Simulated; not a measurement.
# NTa, r2SCAN0: a self-consistent calculation at fixed positions

Program: an electronic-structure code (development build), plane waves with its own PAW datasets. The cell is strained, with displaced atoms. It was generated, and needn't be a real material.

## Input

Lengths are in Å, energies in eV and positions fractional. Keys for the starting density, mixing and convergence are left out.

```yaml
crystal:
  lattice:
    - [1.429142, 2.617781, 0.019557]
    - [-1.512803, 2.666083, 0.008167]
    - [0.011177, 0.015707, 2.898363]
  atoms:
    - { symbol: "N", position: [0.037203, 0.98375, 0.028593] }
    - { symbol: Ta, position: [0.359754, 0.278152, 0.424315] }
kpoints:
  mp_grid: { grid: [5, 5, 4], shift: [0, 0, 0] }
magnetization:
  spin_polarized: false
scf:
  occupations: { method: fermi_dirac }
hamiltonian:
  pseudopotentials: { kind: paw }
  xc: r2scan0
basis:
  ecutwfc: 500
```

## Result

The hybrid ran on the mesh above. Its free energy and density were then corrected to a 7×7×6 mesh, by adding the change that an r2SCAN run showed between the two meshes.

- Free energy: -10326.4100 eV per cell, -5163.2050 eV per atom (its zero depends on the PAW datasets)
- Valence electrons: 18
- k-points at the start of the run: 51
- Spin: not polarised

Electrons near each atom are the smooth valence density's integral over a sphere (radii in Å: N 1.02, Ta 1.40). The spheres may overlap, only waves up to 11 Å⁻¹ are summed, and the values aren't ionic charges.

| Atom | Electrons |
|---|---|
| N 1 | 5.13 |
| Ta 2 | 11.66 |

Long-wave Fourier components of the smooth valence density, as its integral over the cell times exp(-iG·r), in electrons:

| h k l | d, Å | Re | Im |
|---|---|---|---|
| 0 0 1 | 2.898 | -2.35 | -3.55 |
| 1 1 0 | 2.641 | -0.59 | 3.75 |
| 0 1 0 | 2.605 | 1.98 | -5.01 |
| 1 0 0 | 2.535 | -0.52 | -4.63 |
| 1 1 1 | 1.963 | 5.00 | -1.85 |
| 1 1 -1 | 1.942 | 2.75 | -3.00 |
| 0 1 -1 | 1.939 | 3.88 | 3.09 |
| 0 1 1 | 1.936 | 1.08 | 2.85 |
| 1 0 1 | 1.919 | 2.47 | 2.22 |
| 1 0 -1 | 1.897 | 4.68 | 1.08 |
| 1 2 0 | 1.532 | 2.60 | 0.81 |
| 2 1 0 | 1.490 | 2.47 | -0.34 |
| 1 -1 0 | 1.470 | 2.25 | -1.05 |
| 0 0 2 | 1.449 | 1.71 | 0.83 |

This state isn't known to be the ground state.
